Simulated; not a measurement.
# BiH4, r2SCAN: a self-consistent calculation at fixed positions

Program: an electronic-structure code (development build), plane waves with its own PAW datasets. The system is an isolated atom, molecule or cluster in a periodic box.

## Input

Lengths are in Å, energies in eV and positions fractional. Keys for the starting density, mixing and convergence are left out.

```yaml
crystal:
  lattice:
    - [13.556864, 0.0, 0.0]
    - [0.0, 13.623382, 0.0]
    - [0.0, 0.0, 13.571965]
  atoms:
    - { symbol: Bi, position: [0.481197783, 0.50200888, 0.488378366] }
    - { symbol: H, position: [0.408683043, 0.406687606, 0.434593306] }
    - { symbol: H, position: [0.591316957, 0.44918752, 0.52423553] }
    - { symbol: H, position: [0.417078671, 0.54577429, 0.591771683] }
    - { symbol: H, position: [0.502860135, 0.593312394, 0.408228317] }
kpoints:
  mp_grid: { grid: [1, 1, 1], shift: [0.0, 0.0, 0.0] }
magnetization:
  spin_polarized: false
scf:
  occupations: { method: gaussian, width: 0.012 }
  lower_state_search: "off"
hamiltonian:
  pseudopotentials: { kind: paw }
  xc: r2scan
total_charge: 1
basis:
  ecutwfc: 500
```

## Result

- Free energy: -12466.1129 eV per cell, -2493.2226 eV per atom (its zero depends on the PAW datasets)
- Energy extrapolated to zero smearing: -12466.1129 eV per cell
- Valence electrons: 18
- k-points at the start of the run: 1
- Spin: not polarised

Electrons near each atom are the smooth valence density's integral over a sphere (radii in Å: Bi 1.40, H 0.66). The spheres may overlap, only waves up to 11 Å⁻¹ are summed, and the values aren't ionic charges.

| Atom | Electrons |
|---|---|
| Bi 1 | 13.13 |
| H 2 | 0.59 |
| H 3 | 0.62 |
| H 4 | 0.61 |
| H 5 | 0.65 |

Long-wave Fourier components of the smooth valence density, as its integral over the cell times exp(-iG·r), in electrons:

| h k l | d, Å | Re | Im |
|---|---|---|---|
| 0 1 0 | 13.623 | -17.1 | 0.14 |
| 0 0 1 | 13.572 | -17.1 | -1.23 |
| 1 0 0 | 13.557 | -17.0 | -2.07 |
| 0 1 1 | 9.615 | 16.2 | 1.03 |
| 0 1 -1 | 9.615 | 16.3 | -1.15 |
| 1 1 0 | 9.610 | 16.2 | 1.72 |
| 1 -1 0 | 9.610 | 16.1 | 2.16 |
| 1 0 1 | 9.591 | 16.0 | 3.12 |
| 1 0 -1 | 9.591 | 16.2 | 0.69 |
| 1 1 1 | 7.843 | -15.3 | -2.54 |
| 1 1 -1 | 7.843 | -15.5 | -0.76 |
| 1 -1 1 | 7.843 | -15.2 | -3.20 |
| 1 -1 -1 | 7.843 | -15.5 | -0.66 |
| 0 2 0 | 6.812 | 14.7 | -0.26 |

This state isn't known to be the ground state.
